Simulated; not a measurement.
# As4F5H4, r2SCAN: a self-consistent calculation at fixed positions

Program: an electronic-structure code (development build), plane waves with its own PAW datasets. The cell is a known structure type with other elements put in, at an estimated volume. It was generated, and needn't be a real material.

## Input

Lengths are in Å, energies in eV and positions fractional. Keys for the starting density, mixing and convergence are left out.

```yaml
crystal:
  lattice:
    - [5.195184, 3.627011, 0.0]
    - [5.195184, -3.627011, 0.0]
    - [3.417455, 0.0, -5.733543]
  atoms:
    - { symbol: As, position: [0.7142, 0.7142, 0.2361] }
    - { symbol: F, position: [0.3479, 0.3479, 0.5382] }
    - { symbol: As, position: [0.424, 0.424, 0.6541] }
    - { symbol: F, position: [0.7085, 0.7085, 0.654] }
    - { symbol: F, position: [0.9942, 0.9942, 0.8073] }
    - { symbol: As, position: [0.9206, 0.9206, 0.093] }
    - { symbol: F, position: [0.0078, 0.0078, 0.198] }
    - { symbol: F, position: [0.3535, 0.3535, 0.9381] }
    - { symbol: As, position: [0.6292, 0.6292, 0.5023] }
    - { symbol: H, position: [0.13023, 0.13023, 0.70503] }
    - { symbol: H, position: [0.22003, 0.22003, 0.03726] }
    - { symbol: H, position: [0.647192, 0.647192, 0.120125] }
    - { symbol: H, position: [0.83147, 0.83147, 0.48105] }
kpoints:
  mp_grid: { grid: [3, 3, 3], shift: [0.0, 0.0, 0.0] }
magnetization:
  spin_polarized: false
scf:
  occupations: { method: fermi_dirac, width: 0.0167 }
  lower_state_search: "off"
hamiltonian:
  pseudopotentials: { kind: paw }
  xc: r2scan
basis:
  ecutwfc: 500
```

## Result

- Free energy: -23519.1711 eV per cell, -1809.1670 eV per atom (its zero depends on the PAW datasets)
- Energy extrapolated to zero smearing: -23519.1661 eV per cell
- Valence electrons: 99
- k-points at the start of the run: 10
- Spin: not polarised

Electrons near each atom are the smooth valence density's integral over a sphere (radii in Å: As 1.40, F 0.96, H 0.66). The spheres may overlap, only waves up to 11 Å⁻¹ are summed, and the values aren't ionic charges.

| Atom | Electrons |
|---|---|
| As 1 | 19.15 |
| F 2 | 7.43 |
| As 3 | 18.88 |
| F 4 | 6.96 |
| F 5 | 6.88 |
| As 6 | 18.48 |
| F 7 | 7.28 |
| F 8 | 6.89 |
| As 9 | 20.05 |
| H 10 | 0.57 |
| H 11 | 0.59 |
| H 12 | 0.91 |
| H 13 | 0.65 |

Long-wave Fourier components of the smooth valence density, as its integral over the cell times exp(-iG·r), in electrons:

| h k l | d, Å | Re | Im |
|---|---|---|---|
| 0 0 1 | 5.734 | -7.78 | -0.25 |
| 0 1 0 | 5.629 | -7.93 | 18.4 |
| 1 0 0 | 5.629 | -7.93 | 18.4 |
| 1 1 1 | 4.962 | -1.26 | 23.8 |
| 0 1 1 | 4.881 | 47.0 | -19.2 |
| 1 0 1 | 4.881 | 47.0 | -19.2 |
| 1 1 0 | 4.463 | 4.00 | 10.1 |
| 1 -1 0 | 3.627 | 76.0 | 0.00 |
| 0 1 -1 | 3.492 | 8.69 | 10.4 |
| 1 0 -1 | 3.492 | 8.69 | 10.4 |
| 1 1 2 | 3.300 | 8.36 | 0.25 |
| 1 2 1 | 3.125 | 5.42 | 6.81 |
| 2 1 1 | 3.125 | 5.42 | 6.81 |
| 1 -1 1 | 3.065 | -6.22 | 0.05 |

This state isn't known to be the ground state.
